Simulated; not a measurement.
# TeZr, a composed functional: a self-consistent calculation at fixed positions

Program: an electronic-structure code (development build), plane waves with its own PAW datasets. The cell is a slab in vacuum. It was generated, and needn't be a real material.

## Input

Lengths are in Å, energies in eV and positions fractional. Keys for the starting density, mixing and convergence are left out.

```yaml
crystal:
  lattice:
    - [3.804591, 0.0, 0.0]
    - [-1.943159, -3.413703, 0.0]
    - [0.0, 0.0, 16.142769]
  atoms:
    - { symbol: Te, position: [0.999154, 0.982573, 0.059436] }
    - { symbol: Zr, position: [0.664583, 0.33462, 0.184665] }
kpoints:
  mp_grid: { grid: [5, 5, 1], shift: [0.5, 0.5, 0.0] }
magnetization:
  spin_polarized: false
scf:
  occupations: { method: cold, width: 0.018 }
  lower_state_search: "off"
hamiltonian:
  pseudopotentials: { kind: paw }
  xc:
    exchange: { pbe: { weight: 1.0, kappa: 1.065, mu: 0.1009 } }
    correlation: lda
basis:
  ecutwfc: 420
```

## Result

- Free energy: -11080.6487 eV per cell, -5540.3243 eV per atom (its zero depends on the PAW datasets)
- Energy extrapolated to zero smearing: -11080.6487 eV per cell
- Valence electrons: 28
- k-points at the start of the run: 13
- Spin: not polarised

Electrons near each atom are the smooth valence density's integral over a sphere (radii in Å: Te 1.40, Zr 1.40). The spheres may overlap, only waves up to 11 Å⁻¹ are summed, and the values aren't ionic charges.

| Atom | Electrons |
|---|---|
| Te 1 | 14.10 |
| Zr 2 | 9.75 |

Long-wave Fourier components of the smooth valence density, as the integral over the cell of the density times exp(-iG·r), in electrons:

| h k l | d, Å | Re | Im |
|---|---|---|---|
| 0 0 1 | 16.143 | 19.3 | -16.3 |
| 0 0 2 | 8.071 | 3.59 | -17.8 |
| 0 0 3 | 5.381 | -3.05 | -8.98 |
| 0 0 4 | 4.036 | 0.14 | -3.79 |
| 0 1 0 | 3.414 | 7.00 | -4.52 |
| 1 -1 0 | 3.340 | 7.08 | -6.68 |
| 0 1 1 | 3.340 | 3.51 | -1.95 |
| 0 1 -1 | 3.340 | 12.8 | -0.55 |
| 1 0 0 | 3.306 | 6.89 | 5.50 |
| 1 -1 1 | 3.271 | 2.71 | -4.13 |
| 1 -1 -1 | 3.271 | 13.5 | -2.40 |
| 1 0 1 | 3.239 | 12.9 | 1.56 |
| 1 0 -1 | 3.239 | 3.13 | 2.97 |
| 0 0 5 | 3.229 | 2.69 | -6.45 |

This state isn't known to be the ground state.
